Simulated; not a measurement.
# Al2Si2Na2B, PBE: a self-consistent calculation at fixed positions

Program: an electronic-structure code (development build), plane waves with its own PAW datasets. The cell is a crystal's, with a point defect. It was generated, and needn't be a real material.

## Input

Lengths are in Å, energies in eV and positions fractional. Keys for the starting density, mixing and convergence are left out.

```yaml
crystal:
  lattice:
    - [4.306323, -0.008359, -0.038448]
    - [-0.008359, 4.164908, -0.047917]
    - [-0.068611, -0.085509, 7.282781]
  atoms:
    - { symbol: Al, position: [0.73809, 0.239055, 0.008176] }
    - { symbol: Al, position: [0.265897, 0.759169, 0.002273] }
    - { symbol: Si, position: [0.247631, 0.245586, 0.224455] }
    - { symbol: Si, position: [0.758982, 0.737083, 0.782055] }
    - { symbol: Na, position: [0.256094, 0.248634, 0.620294] }
    - { symbol: Na, position: [0.739128, 0.749977, 0.376862] }
    - { symbol: B, position: [0.719943, 0.707386, 0.064375] }
kpoints:
  mp_grid: { grid: [4, 4, 3], shift: [0.5, 0.0, 0.5] }
magnetization:
  spin_polarized: false
scf:
  occupations: { method: fermi_dirac }
  lower_state_search: "off"
hamiltonian:
  pseudopotentials: { kind: paw }
  xc: pbe
basis:
  ecutwfc: 420
```

## Result

- Free energy: -5472.7505 eV per cell, -781.8215 eV per atom (its zero depends on the PAW datasets)
- Energy extrapolated to zero smearing: -5472.7085 eV per cell
- Valence electrons: 35
- k-points at the start of the run: 24
- Spin: not polarised

Electrons near each atom are the smooth valence density's integral over a sphere (radii in Å: Al 1.40, Si 1.40, Na 1.40, B 1.15). The spheres may overlap, only waves up to 11 Å⁻¹ are summed, and the values aren't ionic charges.

| Atom | Electrons |
|---|---|
| Al 1 | 2.40 |
| Al 2 | 2.36 |
| Si 3 | 3.16 |
| Si 4 | 3.37 |
| Na 5 | 8.29 |
| Na 6 | 8.40 |
| B 7 | 3.00 |

Long-wave Fourier components of the smooth valence density, as its integral over the cell times exp(-iG·r), in electrons:

| h k l | d, Å | Re | Im |
|---|---|---|---|
| 0 0 1 | 7.280 | -3.82 | -1.36 |
| 1 0 0 | 4.306 | -1.30 | 2.08 |
| 0 1 0 | 4.164 | -0.46 | 2.06 |
| 1 0 -1 | 3.736 | -7.16 | 1.48 |
| 1 0 1 | 3.677 | 7.36 | 2.21 |
| 0 1 -1 | 3.651 | -7.61 | 1.76 |
| 0 0 2 | 3.640 | 0.40 | -1.46 |
| 0 1 1 | 3.579 | 6.91 | 1.85 |
| 1 -1 0 | 3.000 | 15.9 | -0.12 |
| 1 1 0 | 2.987 | -15.8 | -1.02 |
| 1 0 -2 | 2.805 | 12.1 | 0.59 |
| 1 1 -1 | 2.792 | 9.33 | -0.95 |
| 1 -1 1 | 2.777 | -7.92 | -0.78 |
| 0 1 -2 | 2.773 | 12.3 | 0.40 |

This state isn't known to be the ground state.
